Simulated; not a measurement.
# O5Te, PBE: a self-consistent calculation at fixed positions

Program: an electronic-structure code (development build), plane waves with its own PAW datasets. The cell is a known structure type with other elements put in, then strained and with its atoms displaced. It was generated, and needn't be a real material.

## Input

Lengths are in Å, energies in eV and positions fractional. Keys for the starting density, mixing and convergence are left out.

```yaml
crystal:
  lattice:
    - [4.884782, 0.066847, -0.122913]
    - [-2.3845, 4.324131, 0.001831]
    - [-0.094807, -0.053106, 3.562771]
  atoms:
    - { symbol: O, position: [0.291334, 0.680664, 0.989864] }
    - { symbol: O, position: [0.657462, 0.330185, 0.975046] }
    - { symbol: Te, position: [0.033569, 0.021999, 0.980692] }
    - { symbol: O, position: [0.479436, 0.972525, 0.557652] }
    - { symbol: O, position: [0.529746, 0.519065, 0.467766] }
    - { symbol: O, position: [0.962288, 0.502051, 0.534014] }
kpoints:
  mp_grid: { grid: [4, 4, 5], shift: [0.0, 0.0, 0.5] }
magnetization:
  spin_polarized: false
scf:
  occupations: { method: fermi_dirac }
  lower_state_search: "off"
hamiltonian:
  pseudopotentials: { kind: paw }
  xc: pbe
basis:
  ecutwfc: 420
```

## Result

- Free energy: -9794.8503 eV per cell, -1632.4751 eV per atom (its zero depends on the PAW datasets)
- Energy extrapolated to zero smearing: -9794.7514 eV per cell
- Valence electrons: 46
- k-points at the start of the run: 42
- Spin: not polarised

Electrons near each atom are the smooth valence density's integral over a sphere (radii in Å: O 0.95, Te 1.40). The spheres may overlap, only waves up to 11 Å⁻¹ are summed, and the values aren't ionic charges.

| Atom | Electrons |
|---|---|
| O 1 | 5.19 |
| O 2 | 5.18 |
| Te 3 | 13.40 |
| O 4 | 5.18 |
| O 5 | 5.16 |
| O 6 | 5.17 |

Long-wave Fourier components of the smooth valence density, as its integral over the cell times exp(-iG·r), in electrons:

| h k l | d, Å | Re | Im |
|---|---|---|---|
| 0 1 0 | 4.355 | 1.86 | 0.10 |
| 1 0 0 | 4.304 | 2.18 | -1.63 |
| 1 -1 0 | 4.210 | 0.39 | -3.42 |
| 0 0 1 | 3.558 | 5.95 | 3.98 |
| 1 0 -1 | 2.825 | 8.88 | -4.40 |
| 0 1 -1 | 2.793 | 8.59 | -4.18 |
| 1 -1 -1 | 2.760 | 6.51 | 1.96 |
| 0 1 1 | 2.719 | 9.00 | -0.21 |
| 1 -1 1 | 2.677 | 7.40 | -2.92 |
| 1 0 1 | 2.667 | 8.55 | -2.62 |
| 1 1 0 | 2.524 | 11.1 | -4.78 |
| 1 -2 0 | 2.467 | 10.8 | 3.63 |
| 2 -1 0 | 2.439 | 10.5 | -0.20 |
| 0 2 0 | 2.178 | 12.0 | -1.34 |

This state isn't known to be the ground state.
